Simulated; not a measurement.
# Ag2Ga2S4, a composed functional: a self-consistent calculation at fixed positions

Program: an electronic-structure code (development build), plane waves with its own PAW datasets. The cell matches entry 9009931 of the Crystallography Open Database, at 1.046 times its volume per atom.

## Input

Lengths are in Å, energies in eV and positions fractional. Keys for the starting density, mixing and convergence are left out.

```yaml
crystal:
  lattice:
    - [0.0, 5.84013, 0.0]
    - [5.84013, 0.0, 0.0]
    - [2.920065, 2.920065, -5.224551]
  atoms:
    - { symbol: Ag, position: [0.0, 0.0, 0.0] }
    - { symbol: Ag, position: [0.75, 0.25, 0.5] }
    - { symbol: Ga, position: [0.5, 0.5, 0.0] }
    - { symbol: Ga, position: [0.25, 0.75, 0.5] }
    - { symbol: S, position: [0.375, 0.429, 0.75] }
    - { symbol: S, position: [0.571, 0.125, 0.25] }
    - { symbol: S, position: [0.875, 0.821, 0.75] }
    - { symbol: S, position: [0.179, 0.625, 0.25] }
kpoints:
  mp_grid: { grid: [4, 4, 4], shift: [0.0, 0.0, 0.5] }
magnetization:
  spin_polarized: false
scf:
  occupations: { method: gaussian, width: 0.0219 }
  lower_state_search: "off"
hamiltonian:
  pseudopotentials: { kind: paw }
  xc:
    exchange: { pbe: { weight: 1.0, kappa: 0.73, mu: 0.2126 } }
    correlation: pbe
basis:
  ecutwfc: 420
```

## Result

- Free energy: -26329.3829 eV per cell, -3291.1729 eV per atom (its zero depends on the PAW datasets)
- Energy extrapolated to zero smearing: -26329.3829 eV per cell
- Valence electrons: 88
- k-points at the start of the run: 11
- Spin: not polarised

Electrons near each atom are the smooth valence density's integral over a sphere (radii in Å: Ag 1.40, Ga 1.40, S 1.32). The spheres may overlap, only waves up to 11 Å⁻¹ are summed, and the values aren't ionic charges.

| Atom | Electrons |
|---|---|
| Ag 1 | 17.92 |
| Ag 2 | 17.92 |
| Ga 3 | 12.36 |
| Ga 4 | 12.36 |
| S 5 | 5.41 |
| S 6 | 5.41 |
| S 7 | 5.41 |
| S 8 | 5.41 |

Long-wave Fourier components of the smooth valence density, as its integral over the cell times exp(-iG·r), in electrons:

| h k l | d, Å | Re | Im |
|---|---|---|---|
| 0 1 0 | 5.098 | 3.06 | -3.06 |
| 0 1 1 | 5.098 | 3.06 | 3.06 |
| 1 0 0 | 5.098 | 3.06 | 3.06 |
| 1 0 1 | 5.098 | 3.06 | -3.06 |
| 1 1 0 | 3.240 | 45.3 | 11.2 |
| 1 1 2 | 3.240 | 45.3 | -11.2 |
| 1 -1 1 | 3.240 | 45.3 | 11.2 |
| 1 -1 -1 | 3.240 | 45.3 | -11.2 |
| 0 1 2 | 2.991 | 4.94 | -4.94 |
| 0 1 -1 | 2.991 | 4.94 | 4.94 |
| 1 0 2 | 2.991 | 4.94 | 4.94 |
| 1 0 -1 | 2.991 | 4.94 | -4.94 |
| 0 2 1 | 2.920 | 33.7 | 0.00 |
| 2 0 1 | 2.920 | 33.7 | 0.00 |

This state isn't known to be the ground state.
